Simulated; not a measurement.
# Sr2Mn2Al2, PBE: a self-consistent calculation at fixed positions

Program: an electronic-structure code (development build), plane waves with its own PAW datasets. The cell is a known structure type with other elements put in, at an estimated volume. It was generated, and needn't be a real material.

## Input

Lengths are in Å, energies in eV and positions fractional. Keys for the starting density, mixing and convergence are left out.

```yaml
crystal:
  lattice:
    - [4.37653, 0.0, 0.0]
    - [0.0, 4.37653, 0.0]
    - [0.0, 0.0, 7.481299]
  atoms:
    - { symbol: Sr, position: [0.0, 0.5, 0.168] }
    - { symbol: Sr, position: [0.5, 0.0, 0.832] }
    - { symbol: Mn, position: [0.0, 0.0, 0.0] }
    - { symbol: Mn, position: [0.5, 0.5, 0.0] }
    - { symbol: Al, position: [0.0, 0.5, 0.708] }
    - { symbol: Al, position: [0.5, 0.0, 0.292] }
kpoints:
  mp_grid: { grid: [4, 4, 3], shift: [0.0, 0.0, 0.0] }
magnetization:
  spin_polarized: false
scf:
  occupations: { method: fermi_dirac, width: 0.0223 }
  lower_state_search: "off"
hamiltonian:
  pseudopotentials: { kind: paw }
  xc: pbe
basis:
  ecutwfc: 420
```

## Result

- Free energy: -15952.4251 eV per cell, -2658.7375 eV per atom (its zero depends on the PAW datasets)
- Energy extrapolated to zero smearing: -15952.4138 eV per cell
- Valence electrons: 56
- k-points at the start of the run: 12
- Spin: not polarised

Electrons near each atom are the smooth valence density's integral over a sphere (radii in Å: Sr 1.40, Mn 1.40, Al 1.40). The spheres may overlap, only waves up to 11 Å⁻¹ are summed, and the values aren't ionic charges.

| Atom | Electrons |
|---|---|
| Sr 1 | 8.54 |
| Sr 2 | 8.54 |
| Mn 3 | 14.63 |
| Mn 4 | 14.63 |
| Al 5 | 1.76 |
| Al 6 | 1.76 |

Long-wave Fourier components of the smooth valence density, as its integral over the cell times exp(-iG·r), in electrons:

| h k l | d, Å | Re | Im |
|---|---|---|---|
| 0 0 1 | 7.481 | 35.4 | 0.00 |
| 0 1 1 | 3.778 | 0.00 | 8.26 |
| 0 1 -1 | 3.778 | 0.00 | -8.26 |
| 1 0 1 | 3.778 | 0.00 | -8.26 |
| 1 0 -1 | 3.778 | 0.00 | 8.26 |
| 0 0 2 | 3.741 | 15.8 | 0.00 |
| 1 1 0 | 3.095 | 10.7 | 0.00 |
| 1 -1 0 | 3.095 | 10.7 | 0.00 |
| 1 1 1 | 2.860 | 16.0 | 0.00 |
| 1 1 -1 | 2.860 | 16.0 | 0.00 |
| 1 -1 1 | 2.860 | 16.0 | 0.00 |
| 1 -1 -1 | 2.860 | 16.0 | 0.00 |
| 0 1 2 | 2.844 | 0.00 | 7.67 |
| 0 1 -2 | 2.844 | 0.00 | -7.67 |

This state isn't known to be the ground state.
